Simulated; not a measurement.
# SmSe, a composed functional: a self-consistent calculation at fixed positions

Program: an electronic-structure code (development build), plane waves with its own PAW datasets. The cell is a known structure type with other elements put in, at an estimated volume. It was generated, and needn't be a real material.

## Input

Lengths are in Å, energies in eV and positions fractional. Keys for the starting density, mixing and convergence are left out.

```yaml
crystal:
  lattice:
    - [0.0, 2.974534, 2.974534]
    - [2.974534, 0.0, 2.974534]
    - [2.974534, 2.974534, 0.0]
  atoms:
    - { symbol: Sm, position: [0.0, 0.0, 0.0] }
    - { symbol: Se, position: [0.5, 0.5, 0.5] }
kpoints:
  mp_grid: { grid: [5, 5, 5], shift: [0.0, 0.0, 0.0] }
magnetization:
  spin_polarized: false
scf:
  occupations: { method: fermi_dirac, width: 0.0108 }
  lower_state_search: "off"
hamiltonian:
  pseudopotentials: { kind: paw }
  xc:
    exchange: { pbe: { weight: 1.0, kappa: 0.96, mu: 0.2389 } }
    correlation: lyp
basis:
  ecutwfc: 420
```

## Result

- Free energy: -13743.1979 eV per cell, -6871.5989 eV per atom (its zero depends on the PAW datasets)
- Energy extrapolated to zero smearing: -13743.1913 eV per cell
- Valence electrons: 32
- k-points at the start of the run: 10
- Spin: not polarised

Electrons near each atom are the smooth valence density's integral over a sphere (radii in Å: Sm 1.40, Se 1.40). The spheres may overlap, only waves up to 11 Å⁻¹ are summed, and the values aren't ionic charges.

| Atom | Electrons |
|---|---|
| Sm 1 | 13.74 |
| Se 2 | 15.27 |

Long-wave Fourier components of the smooth valence density, as its integral over the cell times exp(-iG·r), in electrons:

| h k l | d, Å | Re | Im |
|---|---|---|---|
| 0 0 1 | 3.435 | -2.08 | 0.00 |
| 0 1 0 | 3.435 | -2.08 | 0.00 |
| 1 0 0 | 3.435 | -2.08 | 0.00 |
| 1 1 1 | 3.435 | -2.08 | 0.00 |
| 0 1 1 | 2.974 | 19.5 | 0.00 |
| 1 0 1 | 2.974 | 19.5 | 0.00 |
| 1 1 0 | 2.974 | 19.5 | 0.00 |
| 0 1 -1 | 2.103 | 13.8 | 0.00 |
| 1 0 -1 | 2.103 | 13.8 | 0.00 |
| 1 1 2 | 2.103 | 13.8 | 0.00 |
| 1 -1 0 | 2.103 | 13.8 | 0.00 |
| 1 2 1 | 2.103 | 13.8 | 0.00 |
| 2 1 1 | 2.103 | 13.8 | 0.00 |
| 0 1 2 | 1.794 | -2.70 | 0.00 |

A later search on this cell and these settings reached a state 109 meV per atom lower, so the state above isn't the ground state.
